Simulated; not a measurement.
# BeCo, r2SCAN: a self-consistent calculation at fixed positions

Program: an electronic-structure code (development build), plane waves with its own PAW datasets. The cell is a known structure type with other elements put in, at an estimated volume. It was generated, and needn't be a real material.

## Input

Lengths are in Å, energies in eV and positions fractional. Keys for the starting density, mixing and convergence are left out.

```yaml
crystal:
  lattice:
    - [0.0, 2.102805, 2.102805]
    - [2.102805, 0.0, 2.102805]
    - [2.102805, 2.102805, 0.0]
  atoms:
    - { symbol: Be, position: [0.0, 0.0, 0.0] }
    - { symbol: Co, position: [0.25, 0.25, 0.25] }
kpoints:
  mp_grid: { grid: [7, 7, 7], shift: [0.0, 0.0, 0.0] }
magnetization:
  spin_polarized: false
scf:
  occupations: { method: cold, width: 0.2501 }
  lower_state_search: "off"
hamiltonian:
  pseudopotentials: { kind: paw }
  xc: r2scan
basis:
  ecutwfc: 500
```

## Result

- Free energy: -5221.0542 eV per cell, -2610.5271 eV per atom (its zero depends on the PAW datasets)
- Energy extrapolated to zero smearing: -5221.0655 eV per cell
- Valence electrons: 19
- k-points at the start of the run: 20
- Spin: not polarised

Electrons near each atom are the smooth valence density's integral over a sphere (radii in Å: Be 1.31, Co 1.39). The spheres may overlap, only waves up to 11 Å⁻¹ are summed, and the values aren't ionic charges.

| Atom | Electrons |
|---|---|
| Be 1 | 4.27 |
| Co 2 | 17.27 |

Long-wave Fourier components of the smooth valence density, as its integral over the cell times exp(-iG·r), in electrons:

| h k l | d, Å | Re | Im |
|---|---|---|---|
| 0 0 1 | 2.428 | 0.34 | -11.2 |
| 0 1 0 | 2.428 | 0.34 | -11.2 |
| 1 0 0 | 2.428 | 0.34 | -11.2 |
| 1 1 1 | 2.428 | 0.34 | 11.2 |
| 0 1 1 | 2.103 | -9.90 | 0.00 |
| 1 0 1 | 2.103 | -9.90 | 0.00 |
| 1 1 0 | 2.103 | -9.90 | 0.00 |
| 1 2 1 | 1.487 | 7.00 | 0.00 |
| 2 1 1 | 1.487 | 7.00 | 0.00 |
| 0 1 -1 | 1.487 | 7.00 | 0.00 |
| 1 0 -1 | 1.487 | 7.00 | 0.00 |
| 1 1 2 | 1.487 | 7.00 | 0.00 |
| 1 -1 0 | 1.487 | 7.00 | 0.00 |
| 0 1 2 | 1.268 | -0.11 | 5.59 |

This state isn't known to be the ground state.
